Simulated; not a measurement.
# Sr2Ni2O4, r2SCAN +U: a self-consistent calculation at fixed positions

Program: an electronic-structure code (development build), plane waves with its own PAW datasets. The cell matches entry 2002309 of the Crystallography Open Database, at 1.031 times its volume per atom.

## Input

Lengths are in Å, energies in eV and positions fractional. Keys for the starting density, mixing and convergence are left out.

```yaml
crystal:
  lattice:
    - [1.80877861, 8.26451708, 0.0]
    - [1.80877861, -8.26451708, 0.0]
    - [0.0, 0.0, -3.95496692]
  atoms:
    - { symbol: Sr, position: [0.331, 0.669, 0.75] }
    - { symbol: Sr, position: [0.669, 0.331, 0.25] }
    - { symbol: Ni, position: [0.061, 0.939, 0.75] }
    - { symbol: Ni, position: [0.939, 0.061, 0.25] }
    - { symbol: O, position: [0.945, 0.055, 0.75] }
    - { symbol: O, position: [0.055, 0.945, 0.25] }
    - { symbol: O, position: [0.181, 0.819, 0.75] }
    - { symbol: O, position: [0.819, 0.181, 0.25] }
kpoints:
  mp_grid: { grid: [5, 5, 5], shift: [0.0, 0.0, 0.0] }
magnetization:
  spin_polarized: true
scf:
  occupations: { method: tetrahedron }
hamiltonian:
  pseudopotentials: { kind: paw }
  xc: r2scan
  hubbard:
    projectors: all-electron-ortho-atomic
    sites:
      - { species: Ni, l: d, u_eff: 4.33 }
      - { species: O, l: p, u_eff: 6.83 }
basis:
  ecutwfc: 500
```

## Result

- Free energy: -21071.7663 eV per cell, -2633.9708 eV per atom (its zero depends on the PAW datasets)
- Valence electrons: 80
- k-points at the start of the run: 27
- Spin: collinear
- Total spin moment of the cell: about 4.0 μB

Electrons near each atom are the smooth valence density's integral over a sphere (radii in Å: Sr 1.40, Ni 1.38, O 0.95). The spheres may overlap, only waves up to 11 Å⁻¹ are summed, and the values aren't ionic charges. The spin moments are the program's own, from other spheres that don't overlap.

| Atom | Electrons | Spin moment, μB |
|---|---|---|
| Sr 1 | 8.08 | 0.00 |
| Sr 2 | 8.08 | 0.00 |
| Ni 3 | 17.70 | 1.74 |
| Ni 4 | 17.70 | 1.74 |
| O 5 | 5.85 | 0.11 |
| O 6 | 5.85 | 0.11 |
| O 7 | 5.76 | 0.06 |
| O 8 | 5.76 | 0.06 |

Long-wave Fourier components of the smooth valence density, as its integral over the cell times exp(-iG·r), in electrons:

| h k l | d, Å | Re | Im |
|---|---|---|---|
| 1 -1 0 | 8.264 | 16.8 | 0.00 |
| 2 -2 0 | 4.132 | -4.28 | 0.00 |
| 1 -1 1 | 3.567 | 11.6 | 0.00 |
| 1 -1 -1 | 3.567 | -11.6 | 0.00 |
| 0 1 0 | 3.534 | 35.1 | 0.00 |
| 1 0 0 | 3.534 | 35.1 | 0.00 |
| 1 -2 0 | 3.024 | 16.0 | 0.00 |
| 2 -1 0 | 3.024 | 16.0 | 0.00 |
| 2 -2 1 | 2.857 | 16.1 | 0.00 |
| 2 -2 -1 | 2.857 | -16.1 | 0.00 |
| 3 -3 0 | 2.755 | -5.39 | 0.00 |
| 0 1 1 | 2.635 | -21.1 | 0.00 |
| 0 1 -1 | 2.635 | 21.1 | 0.00 |
| 1 0 1 | 2.635 | 21.1 | 0.00 |

This state isn't known to be the ground state.
